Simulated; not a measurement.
# Cl6Pt2, a composed functional: a self-consistent calculation at fixed positions

Program: an electronic-structure code (development build), plane waves with its own PAW datasets. The cell is a known structure type with other elements put in, then strained and with its atoms displaced. It was generated, and needn't be a real material.

## Input

Lengths are in Å, energies in eV and positions fractional. Keys for the starting density, mixing and convergence are left out.

```yaml
crystal:
  lattice:
    - [6.209806, -0.007056, -0.019791]
    - [3.111052, -5.380127, -0.013977]
    - [2.022454, -0.006741, -5.918329]
  atoms:
    - { symbol: Cl, position: [0.428737, 0.624669, 0.233178] }
    - { symbol: Cl, position: [0.956008, 0.675778, 0.787278] }
    - { symbol: Cl, position: [0.581098, 0.33757, 0.754222] }
    - { symbol: Cl, position: [0.027969, 0.34111, 0.253572] }
    - { symbol: Pt, position: [0.175019, 0.679037, 0.988171] }
    - { symbol: Pt, position: [0.837541, 0.324177, 0.999851] }
    - { symbol: Cl, position: [0.200643, 0.045639, 0.780531] }
    - { symbol: Cl, position: [0.753061, 0.021707, 0.228773] }
kpoints:
  mp_grid: { grid: [3, 2, 2], shift: [0, 0, 0] }
magnetization:
  spin_polarized: false
scf:
  occupations: { method: fermi_dirac, width: 0.0222 }
hamiltonian:
  pseudopotentials: { kind: paw }
  xc:
    exchange: hjs_pbesol
    correlation: pbesol
    exx: { coeff: 0.34, omega: 0.213 }
basis:
  ecutwfc: 420
```

## Result

The hybrid ran on the mesh above. Its free energy and density were then corrected to a 4×4×3 mesh, by adding the change that a PBEsol run showed between the two meshes.

- Free energy: -31288.1991 eV per cell, -3911.0249 eV per atom (its zero depends on the PAW datasets)
- Valence electrons: 78
- k-points at the start of the run: 8
- Spin: not polarised

Electrons near each atom are the smooth valence density's integral over a sphere (radii in Å: Cl 1.28, Pt 1.40). The spheres may overlap, only waves up to 11 Å⁻¹ are summed, and the values aren't ionic charges.

| Atom | Electrons |
|---|---|
| Cl 1 | 6.23 |
| Cl 2 | 6.34 |
| Cl 3 | 6.16 |
| Cl 4 | 6.21 |
| Pt 5 | 17.06 |
| Pt 6 | 17.01 |
| Cl 7 | 6.36 |
| Cl 8 | 6.18 |

Long-wave Fourier components of the smooth valence density, as the integral over the cell of the density times exp(-iG·r), in electrons:

| h k l | d, Å | Re | Im |
|---|---|---|---|
| 0 0 1 | 5.912 | 34.8 | 0.96 |
| 0 1 0 | 5.377 | -14.7 | -2.76 |
| 1 1 0 | 5.156 | 20.3 | 0.07 |
| 1 0 0 | 5.149 | 17.1 | 0.36 |
| 1 1 1 | 4.594 | 13.5 | -0.32 |
| 1 0 1 | 4.585 | 18.3 | 0.99 |
| 0 1 1 | 3.981 | -11.8 | 1.99 |
| 0 1 -1 | 3.975 | -9.91 | 0.46 |
| 1 1 -1 | 3.428 | 15.4 | -0.02 |
| 1 0 -1 | 3.428 | 9.04 | -2.07 |
| 1 2 0 | 3.061 | -25.3 | 1.01 |
| 1 -1 0 | 3.057 | -20.9 | 0.78 |
| 2 1 1 | 3.056 | 17.0 | -0.85 |
| 1 1 2 | 2.957 | 9.24 | -1.59 |

This state isn't known to be the ground state.
